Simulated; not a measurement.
# AsC4H12, a composed functional: a self-consistent calculation at fixed positions

Program: an electronic-structure code (development build), plane waves with its own PAW datasets. The system is an isolated atom, molecule or cluster in a periodic box. It carries a charge of +1 e.

## Input

Lengths are in Å, energies in eV and positions fractional. Keys for the starting density, mixing and convergence are left out.

```yaml
crystal:
  lattice:
    - [13.35722, 0.0, 0.0]
    - [0.0, 13.025519, 0.0]
    - [0.0, 0.0, 12.749454]
  atoms:
    - { symbol: As, position: [0.493572812, 0.512749284, 0.470808815] }
    - { symbol: C, position: [0.377451277, 0.575829368, 0.407137991] }
    - { symbol: H, position: [0.324947413, 0.60815406, 0.468379456] }
    - { symbol: H, position: [0.400280697, 0.638511016, 0.357883743] }
    - { symbol: H, position: [0.330999339, 0.519320878, 0.361938592] }
    - { symbol: C, position: [0.611621959, 0.58192151, 0.428532349] }
    - { symbol: H, position: [0.6080605, 0.666777649, 0.444751107] }
    - { symbol: H, position: [0.675052587, 0.550432756, 0.461098287] }
    - { symbol: H, position: [0.614866328, 0.577704229, 0.340437646] }
    - { symbol: C, position: [0.498554959, 0.369412252, 0.434484939] }
    - { symbol: H, position: [0.427644712, 0.333222351, 0.464316529] }
    - { symbol: H, position: [0.504833189, 0.363148542, 0.34732702] }
    - { symbol: H, position: [0.564634593, 0.337315111, 0.467617504] }
    - { symbol: C, position: [0.479716134, 0.529087073, 0.624186115] }
    - { symbol: H, position: [0.413571161, 0.566323833, 0.643175119] }
    - { symbol: H, position: [0.490987218, 0.45249952, 0.659562354] }
    - { symbol: H, position: [0.550008125, 0.570892273, 0.651575341] }
kpoints:
  mp_grid: { grid: [1, 1, 1], shift: [0.0, 0.0, 0.0] }
magnetization:
  spin_polarized: false
scf:
  occupations: { method: fermi_dirac }
  lower_state_search: "off"
hamiltonian:
  pseudopotentials: { kind: paw }
  xc: { exchange: { rpw86: 0.9, b88: 0.1 }, correlation: lyp }
total_charge: 1
basis:
  ecutwfc: 420
```

## Result

- Free energy: -6093.8594 eV per cell, -358.4623 eV per atom (its zero depends on the PAW datasets)
- Energy extrapolated to zero smearing: -6093.8594 eV per cell
- Valence electrons: 42
- k-points at the start of the run: 1
- Spin: not polarised

Electrons near each atom are the smooth valence density's integral over a sphere (radii in Å: As 1.40, C 1.06, H 0.66). The spheres may overlap, only waves up to 11 Å⁻¹ are summed, and the values aren't ionic charges.

| Atom | Electrons |
|---|---|
| As 1 | 14.85 |
| C 2 | 4.42 |
| H 3 | 0.82 |
| H 4 | 0.89 |
| H 5 | 0.83 |
| C 6 | 4.50 |
| H 7 | 0.82 |
| H 8 | 0.95 |
| H 9 | 0.83 |
| C 10 | 4.44 |
| H 11 | 0.82 |
| H 12 | 0.83 |
| H 13 | 0.90 |
| C 14 | 4.43 |
| H 15 | 0.93 |
| H 16 | 0.85 |
| H 17 | 0.81 |

Long-wave Fourier components of the smooth valence density, as the integral over the cell of the density times exp(-iG·r), in electrons:

| h k l | d, Å | Re | Im |
|---|---|---|---|
| 1 0 0 | 13.357 | -36.5 | -1.74 |
| 0 1 0 | 13.025 | -36.1 | 3.85 |
| 0 0 1 | 12.749 | -35.4 | -7.07 |
| 1 1 0 | 9.325 | 31.7 | -0.29 |
| 1 -1 0 | 9.325 | 31.4 | 3.65 |
| 1 0 1 | 9.223 | 30.7 | 6.19 |
| 1 0 -1 | 9.223 | 31.2 | -3.97 |
| 0 1 1 | 9.111 | 31.0 | 2.30 |
| 0 1 -1 | 9.111 | 30.0 | -8.07 |
| 1 1 1 | 7.527 | -26.3 | -3.39 |
| 1 1 -1 | 7.527 | -27.2 | 3.85 |
| 1 -1 1 | 7.527 | -26.8 | -5.93 |
| 1 -1 -1 | 7.527 | -26.8 | 0.99 |
| 2 0 0 | 6.679 | 24.3 | 2.36 |

This state isn't known to be the ground state.
